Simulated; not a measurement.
# CuSeNb, a composed functional: a self-consistent calculation at fixed positions

Program: an electronic-structure code (development build), plane waves with its own PAW datasets. The system is an isolated atom, molecule or cluster in a periodic box.

## Input

Lengths are in Å, energies in eV and positions fractional. Keys for the starting density, mixing and convergence are left out.

```yaml
crystal:
  lattice:
    - [11.219849, 0.0, 0.0]
    - [0.0, 11.219849, 0.0]
    - [0.0, 0.0, 11.219849]
  atoms:
    - { symbol: Cu, position: [0.5, 0.5, 0.5] }
    - { symbol: Se, position: [0.50489503, 0.327302901, 0.391225608] }
    - { symbol: Nb, position: [0.339190865, 0.324520269, 0.509929731] }
kpoints:
  mp_grid: { grid: [1, 1, 1], shift: [0.0, 0.0, 0.0] }
magnetization:
  spin_polarized: false
scf:
  occupations: { method: fermi_dirac }
  lower_state_search: "off"
hamiltonian:
  pseudopotentials: { kind: paw }
  xc: { exchange: { slater: 0.26, rpbe: 0.74 }, correlation: lyp }
basis:
  ecutwfc: 420
```

## Result

- Free energy: -16553.4237 eV per cell, -5517.8079 eV per atom (its zero depends on the PAW datasets)
- Energy extrapolated to zero smearing: -16553.2568 eV per cell
- Valence electrons: 48
- k-points at the start of the run: 1
- Spin: not polarised

Electrons near each atom are the smooth valence density's integral over a sphere (radii in Å: Cu 1.40, Se 1.40, Nb 1.40). The spheres may overlap, only waves up to 11 Å⁻¹ are summed, and the values aren't ionic charges.

| Atom | Electrons |
|---|---|
| Cu 1 | 18.25 |
| Se 2 | 15.12 |
| Nb 3 | 11.20 |

Long-wave Fourier components of the smooth valence density, as its integral over the cell times exp(-iG·r), in electrons:

| h k l | d, Å | Re | Im |
|---|---|---|---|
| 0 0 1 | 11.220 | -42.7 | -9.12 |
| 0 1 0 | 11.220 | -31.3 | -24.6 |
| 1 0 0 | 11.220 | -40.7 | -9.84 |
| 0 1 1 | 7.934 | 20.9 | 24.7 |
| 0 1 -1 | 7.934 | 36.6 | 16.4 |
| 1 0 1 | 7.934 | 36.8 | 18.4 |
| 1 0 -1 | 7.934 | 35.3 | 0.32 |
| 1 1 0 | 7.934 | 19.8 | 23.2 |
| 1 -1 0 | 7.934 | 36.1 | -14.6 |
| 1 1 1 | 6.478 | -10.4 | -24.1 |
| 1 1 -1 | 6.478 | -25.3 | -14.7 |
| 1 -1 1 | 6.478 | -41.6 | 7.78 |
| 1 -1 -1 | 6.478 | -25.3 | 14.7 |
| 0 0 2 | 5.610 | 30.5 | 12.6 |

This state isn't known to be the ground state.
